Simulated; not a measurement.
# LuB2Co3, PBE: a self-consistent calculation at fixed positions

Program: an electronic-structure code (development build), plane waves with its own PAW datasets. The cell matches entry 1510620 of the Crystallography Open Database, at 0.993 times its volume per atom.

## Input

Lengths are in Å, energies in eV and positions fractional. Keys for the starting density, mixing and convergence are left out.

```yaml
crystal:
  lattice:
    - [4.948019, 0.0, 0.0]
    - [-2.474009, 4.28511, 0.0]
    - [0.0, 0.0, 3.028279]
  atoms:
    - { symbol: Lu, position: [0.0, 0.0, 0.0] }
    - { symbol: B, position: [0.3333, 0.6667, 0.0] }
    - { symbol: B, position: [0.6666, 0.3333, 0.0] }
    - { symbol: Co, position: [0.5, 0.0, 0.5] }
    - { symbol: Co, position: [0.5, 0.5, 0.5] }
    - { symbol: Co, position: [0.0, 0.5, 0.5] }
kpoints:
  mp_grid: { grid: [4, 4, 6], shift: [0.0, 0.0, 0.5] }
magnetization:
  spin_polarized: false
scf:
  occupations: { method: gaussian, width: 0.2763 }
  lower_state_search: "off"
hamiltonian:
  pseudopotentials: { kind: paw }
  xc: pbe
basis:
  ecutwfc: 420
```

## Result

- Free energy: -30425.8938 eV per cell, -5070.9823 eV per atom (its zero depends on the PAW datasets)
- Energy extrapolated to zero smearing: -30425.8218 eV per cell
- Valence electrons: 82
- k-points at the start of the run: 21
- Spin: not polarised

Electrons near each atom are the smooth valence density's integral over a sphere (radii in Å: Lu 1.40, B 1.15, Co 1.39). The spheres may overlap, only waves up to 11 Å⁻¹ are summed, and the values aren't ionic charges.

| Atom | Electrons |
|---|---|
| Lu 1 | 22.99 |
| B 2 | 3.05 |
| B 3 | 3.05 |
| Co 4 | 17.45 |
| Co 5 | 17.45 |
| Co 6 | 17.45 |

Long-wave Fourier components of the smooth valence density, as its integral over the cell times exp(-iG·r), in electrons:

| h k l | d, Å | Re | Im |
|---|---|---|---|
| 1 0 0 | 4.285 | 3.77 | 0.00 |
| 1 -1 0 | 4.285 | 3.77 | 0.00 |
| 0 1 0 | 4.285 | 3.77 | 0.00 |
| 0 0 1 | 3.028 | -18.0 | 0.00 |
| 2 -1 0 | 2.474 | 5.65 | 0.00 |
| 1 1 0 | 2.474 | 5.65 | 0.00 |
| 1 -2 0 | 2.474 | 5.65 | 0.00 |
| 1 0 1 | 2.473 | 25.4 | 0.00 |
| 1 0 -1 | 2.473 | 25.4 | 0.00 |
| 1 -1 1 | 2.473 | 25.4 | 0.00 |
| 1 -1 -1 | 2.473 | 25.4 | 0.00 |
| 0 1 1 | 2.473 | 25.4 | 0.00 |
| 0 1 -1 | 2.473 | 25.4 | 0.00 |
| 2 0 0 | 2.143 | 43.0 | 0.00 |

This state isn't known to be the ground state.
